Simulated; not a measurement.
# Bi2Ba2Ag2SrCd2Sb2, revPBE: a self-consistent calculation at fixed positions

Program: an electronic-structure code (development build), plane waves with its own PAW datasets. The cell is a stack of two films. It was generated, and needn't be a real material.

## Input

Lengths are in Å, energies in eV and positions fractional. Keys for the starting density, mixing and convergence are left out.

```yaml
crystal:
  lattice:
    - [8.469985, -0.369056, -0.085607]
    - [-0.210149, 4.770783, -0.045497]
    - [-0.092974, -0.086775, 9.582457]
  atoms:
    - { symbol: Bi, position: [0.412068, 0.379815, 0.421627] }
    - { symbol: Bi, position: [0.922433, 0.357235, 0.112252] }
    - { symbol: Ba, position: [0.943181, 0.410243, 0.432943] }
    - { symbol: Ba, position: [0.414423, 0.395106, 0.094621] }
    - { symbol: Ag, position: [0.681804, 0.887723, 0.250261] }
    - { symbol: Ag, position: [0.178862, 0.874278, 0.264211] }
    - { symbol: Sr, position: [0.518172, 0.423649, 0.731819] }
    - { symbol: Cd, position: [0.143717, 0.915087, 0.848988] }
    - { symbol: Cd, position: [0.876215, 0.883729, 0.605732] }
    - { symbol: Sb, position: [0.766883, 0.942913, 0.880172] }
    - { symbol: Sb, position: [0.241377, 0.93891, 0.588321] }
kpoints:
  mp_grid: { grid: [2, 4, 2], shift: [0.0, 0.5, 0.5] }
magnetization:
  spin_polarized: false
scf:
  occupations: { method: fermi_dirac }
  lower_state_search: "off"
hamiltonian:
  pseudopotentials: { kind: paw }
  xc: revpbe
basis:
  ecutwfc: 420
```

## Result

- Free energy: -84971.5228 eV per cell, -7724.6839 eV per atom (its zero depends on the PAW datasets)
- Energy extrapolated to zero smearing: -84971.4036 eV per cell
- Valence electrons: 168
- k-points at the start of the run: 8
- Spin: not polarised

Electrons near each atom are the smooth valence density's integral over a sphere (radii in Å: Bi 1.40, Ba 1.40, Ag 1.40, Sr 1.40, Cd 1.40, Sb 1.40). The spheres may overlap, only waves up to 11 Å⁻¹ are summed, and the values aren't ionic charges.

| Atom | Electrons |
|---|---|
| Bi 1 | 12.88 |
| Bi 2 | 12.76 |
| Ba 3 | 7.47 |
| Ba 4 | 7.38 |
| Ag 5 | 17.88 |
| Ag 6 | 17.92 |
| Sr 7 | 8.03 |
| Cd 8 | 18.68 |
| Cd 9 | 18.83 |
| Sb 10 | 13.04 |
| Sb 11 | 13.13 |

Long-wave Fourier components of the smooth valence density, as its integral over the cell times exp(-iG·r), in electrons:

| h k l | d, Å | Re | Im |
|---|---|---|---|
| 0 0 1 | 9.580 | -10.7 | -7.14 |
| 1 0 0 | 8.444 | 20.1 | -2.59 |
| 1 0 -1 | 6.402 | 2.92 | -0.25 |
| 1 0 1 | 6.269 | 4.16 | 17.3 |
| 0 0 2 | 4.790 | -19.4 | -0.59 |
| 0 1 0 | 4.756 | 41.1 | 23.3 |
| 1 -1 0 | 4.309 | 24.9 | -16.5 |
| 0 1 -1 | 4.294 | 6.06 | -20.9 |
| 0 1 1 | 4.227 | -6.86 | 10.6 |
| 2 0 0 | 4.222 | -21.6 | 3.23 |
| 1 0 -2 | 4.204 | -5.60 | 6.43 |
| 1 0 2 | 4.129 | 13.7 | -7.44 |
| 1 1 0 | 3.997 | 23.2 | 14.8 |
| 1 -1 1 | 3.941 | 4.47 | 30.1 |

This state isn't known to be the ground state.
